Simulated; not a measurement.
# Lu4Br4O4F, PBE: a self-consistent calculation at fixed positions

Program: an electronic-structure code (development build), plane waves with its own PAW datasets. The cell is a crystal's, with a point defect. It was generated, and needn't be a real material.

## Input

Lengths are in Å, energies in eV and positions fractional. Keys for the starting density, mixing and convergence are left out.

```yaml
crystal:
  lattice:
    - [7.616126, -0.160554, -0.046345]
    - [-0.080277, 3.690295, -0.011021]
    - [-0.051422, -0.024456, 8.57061]
  atoms:
    - { symbol: Lu, position: [0.382032, 0.784164, 0.351316] }
    - { symbol: Lu, position: [0.88691, 0.751485, 0.368718] }
    - { symbol: Lu, position: [0.125612, 0.265927, 0.617716] }
    - { symbol: Lu, position: [0.612552, 0.258356, 0.614029] }
    - { symbol: Br, position: [0.131406, 0.252504, 0.146233] }
    - { symbol: Br, position: [0.631189, 0.265261, 0.185701] }
    - { symbol: Br, position: [0.364825, 0.739085, 0.806115] }
    - { symbol: Br, position: [0.874128, 0.653817, 0.83245] }
    - { symbol: O, position: [0.369703, 0.319375, 0.513574] }
    - { symbol: O, position: [0.86785, 0.288406, 0.494147] }
    - { symbol: O, position: [0.115658, 0.789827, 0.498421] }
    - { symbol: O, position: [0.621859, 0.742495, 0.483364] }
    - { symbol: F, position: [0.864392, 0.147195, 0.034233] }
kpoints:
  mp_grid: { grid: [3, 5, 2], shift: [0.0, 0.0, 0.5] }
magnetization:
  spin_polarized: false
scf:
  occupations: { method: fermi_dirac }
  lower_state_search: "off"
hamiltonian:
  pseudopotentials: { kind: paw }
  xc: pbe
basis:
  ecutwfc: 420
```

## Result

- Free energy: -73158.9107 eV per cell, -5627.6085 eV per atom (its zero depends on the PAW datasets)
- Energy extrapolated to zero smearing: -73158.8212 eV per cell
- Valence electrons: 159
- k-points at the start of the run: 15
- Spin: not polarised

Electrons near each atom are the smooth valence density's integral over a sphere (radii in Å: Lu 1.40, Br 1.40, O 0.95, F 0.96). The spheres may overlap, only waves up to 11 Å⁻¹ are summed, and the values aren't ionic charges.

| Atom | Electrons |
|---|---|
| Lu 1 | 22.92 |
| Lu 2 | 23.24 |
| Lu 3 | 23.26 |
| Lu 4 | 23.19 |
| Br 5 | 6.05 |
| Br 6 | 6.12 |
| Br 7 | 6.14 |
| Br 8 | 6.04 |
| O 9 | 5.83 |
| O 10 | 5.83 |
| O 11 | 5.85 |
| O 12 | 5.82 |
| F 13 | 6.61 |

Long-wave Fourier components of the smooth valence density, as its integral over the cell times exp(-iG·r), in electrons:

| h k l | d, Å | Re | Im |
|---|---|---|---|
| 0 0 1 | 8.570 | -70.0 | -6.04 |
| 1 0 0 | 7.610 | 4.00 | 3.15 |
| 1 0 -1 | 5.726 | 2.35 | 4.41 |
| 1 0 1 | 5.656 | 7.64 | 3.79 |
| 0 0 2 | 4.285 | 13.9 | -3.32 |
| 2 0 0 | 3.805 | 5.41 | 5.97 |
| 1 0 -2 | 3.754 | 10.0 | 6.62 |
| 1 0 2 | 3.714 | 5.42 | 7.66 |
| 0 1 0 | 3.688 | -0.40 | -5.26 |
| 2 0 -1 | 3.494 | -46.6 | 10.6 |
| 2 0 1 | 3.462 | 34.2 | 7.77 |
| 0 1 -1 | 3.395 | -36.0 | 6.17 |
| 0 1 1 | 3.380 | 44.1 | -9.16 |
| 1 -1 0 | 3.376 | -3.48 | 0.68 |

This state isn't known to be the ground state.
